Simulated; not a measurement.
# VLaO3, PBE0: a self-consistent calculation at fixed positions

Program: an electronic-structure code (development build), plane waves with its own PAW datasets. The cell is a known structure type with other elements put in, at an estimated volume. It was generated, and needn't be a real material.

## Input

Lengths are in Å, energies in eV and positions fractional. Keys for the starting density, mixing and convergence are left out.

```yaml
crystal:
  lattice:
    - [3.871418, 0.0, 0.0]
    - [0.0, 3.871418, 0.0]
    - [0.0, 0.0, 4.027138]
  atoms:
    - { symbol: V, position: [0.0, 0.0, 0.0], spin: 2.0 }
    - { symbol: La, position: [0.5, 0.5, 0.5], spin: 0.0 }
    - { symbol: O, position: [0.0, 0.0, 0.5], spin: 0.0 }
    - { symbol: O, position: [0.5, 0.0, 0.0], spin: 0.0 }
    - { symbol: O, position: [0.0, 0.5, 0.0], spin: 0.0 }
kpoints:
  mp_grid: { grid: [5, 5, 5], shift: [0, 0, 0] }
magnetization:
  spin_polarized: true
scf:
  occupations: { method: gaussian, width: 0.0324 }
hamiltonian:
  pseudopotentials: { kind: paw }
  xc: pbe0
basis:
  ecutwfc: 420
```

## Result

- Free energy: -10874.6072 eV per cell, -2174.9214 eV per atom (its zero depends on the PAW datasets)
- Energy extrapolated to zero smearing: -10874.6072 eV per cell
- Valence electrons: 42
- k-points at the start of the run: 18
- Spin: collinear
- Total spin moment of the cell: about 2.0 μB

Electrons near each atom are the smooth valence density's integral over a sphere (radii in Å: V 1.40, La 1.40, O 0.95). The spheres may overlap, only waves up to 11 Å⁻¹ are summed, and the values aren't ionic charges. The spin moments are the program's own, from other spheres that don't overlap.

| Atom | Electrons | Spin moment, μB |
|---|---|---|
| V 1 | 13.26 | 1.46 |
| La 2 | 8.00 | 0.02 |
| O 3 | 5.76 | 0.04 |
| O 4 | 5.79 | 0.01 |
| O 5 | 5.79 | 0.01 |

Long-wave Fourier components of the smooth valence density, as its integral over the cell times exp(-iG·r), in electrons:

| h k l | d, Å | Re | Im |
|---|---|---|---|
| 0 0 1 | 4.027 | 9.09 | 0.00 |
| 0 1 0 | 3.871 | 9.17 | 0.00 |
| 1 0 0 | 3.871 | 9.17 | 0.00 |
| 0 1 1 | 2.791 | 7.00 | 0.00 |
| 0 1 -1 | 2.791 | 6.93 | 0.00 |
| 1 0 1 | 2.791 | 6.93 | 0.00 |
| 1 0 -1 | 2.791 | 7.00 | 0.00 |
| 1 1 0 | 2.737 | 6.80 | 0.00 |
| 1 -1 0 | 2.737 | 6.82 | 0.00 |
| 1 1 1 | 2.264 | -6.34 | 0.00 |
| 1 1 -1 | 2.264 | -6.34 | 0.00 |
| 1 -1 1 | 2.264 | -6.36 | 0.00 |
| 1 -1 -1 | 2.264 | -6.30 | 0.00 |
| 0 0 2 | 2.014 | 16.3 | 0.00 |

This state isn't known to be the ground state. A hybrid can settle in a wrong state on a partly filled d or f shell, so these values are doubtful.
